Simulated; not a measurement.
# Zn2I4, LDA: a self-consistent calculation at fixed positions

Program: an electronic-structure code (development build), plane waves with its own PAW datasets. The cell is strained, with displaced atoms. It was generated, and needn't be a real material. It carries a charge of +1 e.

## Input

Lengths are in Å, energies in eV and positions fractional. Keys for the starting density, mixing and convergence are left out.

```yaml
crystal:
  lattice:
    - [6.26381, 4.077338, -0.052668]
    - [-1.886621, 3.728649, 0.049178]
    - [-0.078362, 0.042142, 6.642769]
  atoms:
    - { symbol: Zn, position: [0.022939, 0.025665, 0.951489] }
    - { symbol: Zn, position: [0.501168, 0.440465, 0.998933] }
    - { symbol: I, position: [0.153132, 0.517389, 0.245177] }
    - { symbol: I, position: [0.641917, 0.921846, 0.232929] }
    - { symbol: I, position: [0.351552, 0.857118, 0.788792] }
    - { symbol: I, position: [0.853659, 0.479511, 0.716193] }
kpoints:
  mp_grid: { grid: [3, 4, 3], shift: [0.0, 0.5, 0.5] }
magnetization:
  spin_polarized: false
scf:
  occupations: { method: fermi_dirac }
  lower_state_search: "off"
hamiltonian:
  pseudopotentials: { kind: paw }
  xc: lda
total_charge: 1
basis:
  ecutwfc: 420
```

## Result

- Free energy: -35922.5794 eV per cell, -5987.0966 eV per atom (its zero depends on the PAW datasets)
- Energy extrapolated to zero smearing: -35922.4864 eV per cell
- Valence electrons: 91
- k-points at the start of the run: 18
- Spin: not polarised

Electrons near each atom are the smooth valence density's integral over a sphere (radii in Å: Zn 1.40, I 1.40). The spheres may overlap, only waves up to 11 Å⁻¹ are summed, and the values aren't ionic charges.

| Atom | Electrons |
|---|---|
| Zn 1 | 10.90 |
| Zn 2 | 11.12 |
| I 3 | 14.90 |
| I 4 | 14.93 |
| I 5 | 15.07 |
| I 6 | 14.95 |

Long-wave Fourier components of the smooth valence density, as the integral over the cell of the density times exp(-iG·r), in electrons:

| h k l | d, Å | Re | Im |
|---|---|---|---|
| 1 0 0 | 7.429 | -0.80 | -2.28 |
| 0 0 1 | 6.641 | 23.8 | 2.61 |
| 1 0 -1 | 4.991 | -4.77 | -9.39 |
| 1 0 1 | 4.912 | -5.16 | -1.54 |
| 0 1 0 | 4.153 | -5.52 | 10.5 |
| 1 1 0 | 3.806 | -2.03 | -6.24 |
| 2 0 0 | 3.715 | 5.01 | -2.68 |
| 0 1 1 | 3.561 | 4.74 | -1.79 |
| 0 1 -1 | 3.483 | 5.02 | -1.30 |
| 1 -1 0 | 3.468 | -11.5 | 8.03 |
| 1 1 1 | 3.322 | 50.8 | 16.0 |
| 0 0 2 | 3.320 | -25.1 | 2.80 |
| 1 1 -1 | 3.282 | -17.2 | -14.3 |
| 2 0 -1 | 3.264 | 56.2 | -6.38 |

This state isn't known to be the ground state.
